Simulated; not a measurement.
# Ge2Re6C2, PBE: a self-consistent calculation at fixed positions

Program: an electronic-structure code (development build), plane waves with its own PAW datasets. The cell is a known structure type with other elements put in, then strained and with its atoms displaced. It was generated, and needn't be a real material.

## Input

Lengths are in Å, energies in eV and positions fractional. Keys for the starting density, mixing and convergence are left out.

```yaml
crystal:
  lattice:
    - [-9.9e-05, 5.627301, 0.014319]
    - [5.651765, -9.9e-05, -0.014095]
    - [2.836401, 2.802864, -4.217565]
  atoms:
    - { symbol: Ge, position: [0.747874, 0.242696, 0.49041] }
    - { symbol: Ge, position: [0.222323, 0.744502, 0.52151] }
    - { symbol: Re, position: [0.686295, 0.179715, 0.026025] }
    - { symbol: Re, position: [0.185216, 0.304111, 0.999345] }
    - { symbol: Re, position: [0.296569, 0.79024, 0.016803] }
    - { symbol: Re, position: [0.802995, 0.711611, 0.004655] }
    - { symbol: C, position: [0.01529, 0.002454, 0.988293] }
    - { symbol: C, position: [0.473394, 0.491444, 0.009744] }
    - { symbol: Re, position: [0.23123, 0.233854, 0.514226] }
    - { symbol: Re, position: [0.753387, 0.754825, 0.50067] }
kpoints:
  mp_grid: { grid: [4, 4, 4], shift: [0.5, 0.5, 0.5] }
magnetization:
  spin_polarized: false
scf:
  occupations: { method: fermi_dirac }
  lower_state_search: "off"
hamiltonian:
  pseudopotentials: { kind: paw }
  xc: pbe
basis:
  ecutwfc: 420
```

## Result

- Free energy: -74296.2219 eV per cell, -7429.6222 eV per atom (its zero depends on the PAW datasets)
- Energy extrapolated to zero smearing: -74296.0967 eV per cell
- Valence electrons: 126
- k-points at the start of the run: 32
- Spin: not polarised

Electrons near each atom are the smooth valence density's integral over a sphere (radii in Å: Ge 1.40, Re 1.40, C 1.06). The spheres may overlap, only waves up to 11 Å⁻¹ are summed, and the values aren't ionic charges.

| Atom | Electrons |
|---|---|
| Ge 1 | 13.21 |
| Ge 2 | 13.32 |
| Re 3 | 13.93 |
| Re 4 | 14.18 |
| Re 5 | 14.13 |
| Re 6 | 14.04 |
| C 7 | 4.63 |
| C 8 | 4.41 |
| Re 9 | 13.93 |
| Re 10 | 13.81 |

Long-wave Fourier components of the smooth valence density, as its integral over the cell times exp(-iG·r), in electrons:

| h k l | d, Å | Re | Im |
|---|---|---|---|
| 0 1 1 | 4.706 | -1.98 | 0.29 |
| 1 0 0 | 4.692 | 4.04 | -0.71 |
| 0 1 0 | 4.684 | 2.89 | 0.92 |
| 1 0 1 | 4.670 | 1.34 | 0.41 |
| 0 0 1 | 4.218 | 4.99 | -1.30 |
| 1 -1 0 | 3.988 | 0.22 | 1.51 |
| 1 1 1 | 3.988 | 0.18 | -0.23 |
| 1 -1 -1 | 2.908 | 3.95 | 0.55 |
| 1 1 0 | 2.898 | 3.70 | 3.49 |
| 1 1 2 | 2.897 | 4.31 | 0.62 |
| 1 -1 1 | 2.887 | 4.34 | 4.69 |
| 0 2 1 | 2.826 | 13.1 | 2.20 |
| 2 0 1 | 2.814 | 14.6 | 3.53 |
| 0 1 2 | 2.522 | 3.55 | -0.11 |

This state isn't known to be the ground state.
